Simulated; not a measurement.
# Au6Bi2, r2SCAN: a self-consistent calculation at fixed positions

Program: an electronic-structure code (development build), plane waves with its own PAW datasets. The cell is a known structure type with other elements put in, at an estimated volume. It was generated, and needn't be a real material.

## Input

Lengths are in Å, energies in eV and positions fractional. Keys for the starting density, mixing and convergence are left out.

```yaml
crystal:
  lattice:
    - [3.22826, 5.579203, 0.0]
    - [3.22826, -5.579203, 0.0]
    - [2.15429, 0.0, -5.707193]
  atoms:
    - { symbol: Au, position: [0.224, 0.224, 0.798] }
    - { symbol: Au, position: [0.776, 0.776, 0.202] }
    - { symbol: Au, position: [0.962, 0.6, 0.736] }
    - { symbol: Au, position: [0.4, 0.038, 0.264] }
    - { symbol: Au, position: [0.038, 0.4, 0.264] }
    - { symbol: Au, position: [0.6, 0.962, 0.736] }
    - { symbol: Bi, position: [0.175, 0.825, 0.0] }
    - { symbol: Bi, position: [0.825, 0.175, 0.0] }
kpoints:
  mp_grid: { grid: [4, 4, 3], shift: [0.5, 0.5, 0.5] }
magnetization:
  spin_polarized: false
scf:
  occupations: { method: gaussian, width: 0.028 }
  lower_state_search: "off"
hamiltonian:
  pseudopotentials: { kind: paw }
  xc: r2scan
basis:
  ecutwfc: 500
```

## Result

- Free energy: -103793.3966 eV per cell, -12974.1746 eV per atom (its zero depends on the PAW datasets)
- Energy extrapolated to zero smearing: -103793.3960 eV per cell
- Valence electrons: 144
- k-points at the start of the run: 16
- Spin: not polarised

Electrons near each atom are the smooth valence density's integral over a sphere (radii in Å: Au 1.40, Bi 1.40). The spheres may overlap, only waves up to 11 Å⁻¹ are summed, and the values aren't ionic charges.

| Atom | Electrons |
|---|---|
| Au 1 | 18.01 |
| Au 2 | 18.01 |
| Au 3 | 17.98 |
| Au 4 | 17.98 |
| Au 5 | 17.98 |
| Au 6 | 17.98 |
| Bi 7 | 13.50 |
| Bi 8 | 13.50 |

Long-wave Fourier components of the smooth valence density, as its integral over the cell times exp(-iG·r), in electrons:

| h k l | d, Å | Re | Im |
|---|---|---|---|
| 0 0 1 | 5.707 | 28.4 | 0.00 |
| 1 -1 0 | 5.579 | -23.8 | 0.00 |
| 0 1 0 | 5.312 | 21.2 | 0.00 |
| 1 0 0 | 5.312 | 21.2 | 0.00 |
| 0 1 1 | 4.680 | 14.8 | 0.00 |
| 1 0 1 | 4.680 | 14.8 | 0.00 |
| 1 -1 1 | 3.990 | -0.08 | 0.00 |
| 1 -1 -1 | 3.990 | -0.08 | 0.00 |
| 0 1 -1 | 3.398 | 5.83 | 0.00 |
| 1 0 -1 | 3.398 | 5.83 | 0.00 |
| 1 1 1 | 3.173 | 2.57 | 0.00 |
| 1 -2 0 | 3.167 | -21.5 | 0.00 |
| 2 -1 0 | 3.167 | -21.5 | 0.00 |
| 1 1 0 | 3.020 | -50.1 | 0.00 |

This state isn't known to be the ground state.
